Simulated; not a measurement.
# Co9Ho3, PBE: a self-consistent calculation at fixed positions

Program: an electronic-structure code (development build), plane waves with its own PAW datasets. The cell is a known structure type with other elements put in, then strained and with its atoms displaced. It was generated, and needn't be a real material.

## Input

Lengths are in Å, energies in eV and positions fractional. Keys for the starting density, mixing and convergence are left out.

```yaml
crystal:
  lattice:
    - [5.100456, 0.006215, -0.014476]
    - [-2.544845, 4.402743, 0.011135]
    - [-2.571494, 1.472678, 8.109259]
  atoms:
    - { symbol: Co, position: [0.662499, 0.336688, 0.004171] }
    - { symbol: Co, position: [0.333382, 0.661718, 0.997868] }
    - { symbol: Co, position: [0.57726, 0.402828, 0.250496] }
    - { symbol: Co, position: [0.583511, 0.924057, 0.243744] }
    - { symbol: Co, position: [0.090437, 0.422206, 0.238039] }
    - { symbol: Co, position: [0.4141, 0.589719, 0.757166] }
    - { symbol: Co, position: [0.925019, 0.577555, 0.76009] }
    - { symbol: Co, position: [0.421717, 0.067042, 0.754261] }
    - { symbol: Ho, position: [0.146836, 0.852422, 0.427561] }
    - { symbol: Ho, position: [0.853659, 0.140685, 0.571345] }
    - { symbol: Co, position: [0.489276, 0.492249, 0.502607] }
    - { symbol: Ho, position: [0.985746, 0.995853, 0.997766] }
kpoints:
  mp_grid: { grid: [4, 4, 3], shift: [0.0, 0.5, 0.5] }
magnetization:
  spin_polarized: false
scf:
  occupations: { method: fermi_dirac }
  lower_state_search: "off"
hamiltonian:
  pseudopotentials: { kind: paw }
  xc: pbe
basis:
  ecutwfc: 420
```

## Result

- Free energy: -80086.3053 eV per cell, -6673.8588 eV per atom (its zero depends on the PAW datasets)
- Energy extrapolated to zero smearing: -80084.9803 eV per cell
- Valence electrons: 216
- k-points at the start of the run: 24
- Spin: not polarised

Electrons near each atom are the smooth valence density's integral over a sphere (radii in Å: Co 1.39, Ho 1.40). The spheres may overlap, only waves up to 11 Å⁻¹ are summed, and the values aren't ionic charges.

| Atom | Electrons |
|---|---|
| Co 1 | 16.70 |
| Co 2 | 16.76 |
| Co 3 | 16.76 |
| Co 4 | 16.73 |
| Co 5 | 16.74 |
| Co 6 | 16.77 |
| Co 7 | 16.74 |
| Co 8 | 16.75 |
| Ho 9 | 19.06 |
| Ho 10 | 19.06 |
| Co 11 | 16.73 |
| Ho 12 | 18.99 |

Long-wave Fourier components of the smooth valence density, as its integral over the cell times exp(-iG·r), in electrons:

| h k l | d, Å | Re | Im |
|---|---|---|---|
| 0 0 1 | 8.101 | 4.61 | 0.21 |
| 1 0 0 | 4.345 | -18.5 | -1.22 |
| 1 -1 -1 | 4.343 | -13.3 | 2.94 |
| 0 1 0 | 4.334 | -16.5 | 0.24 |
| 1 0 -1 | 4.158 | -4.52 | 0.89 |
| 0 1 1 | 4.144 | -10.1 | 1.34 |
| 1 -1 0 | 4.137 | -9.86 | 2.93 |
| 0 0 2 | 4.050 | -6.43 | 0.44 |
| 1 -1 -2 | 3.579 | 3.40 | -0.26 |
| 1 0 1 | 3.567 | 1.76 | 2.55 |
| 0 1 -1 | 3.564 | 2.51 | 0.82 |
| 1 0 -2 | 3.276 | 3.29 | 1.56 |
| 0 1 2 | 3.267 | -0.53 | -0.70 |
| 1 -1 1 | 3.256 | 1.84 | -0.08 |

This state isn't known to be the ground state.
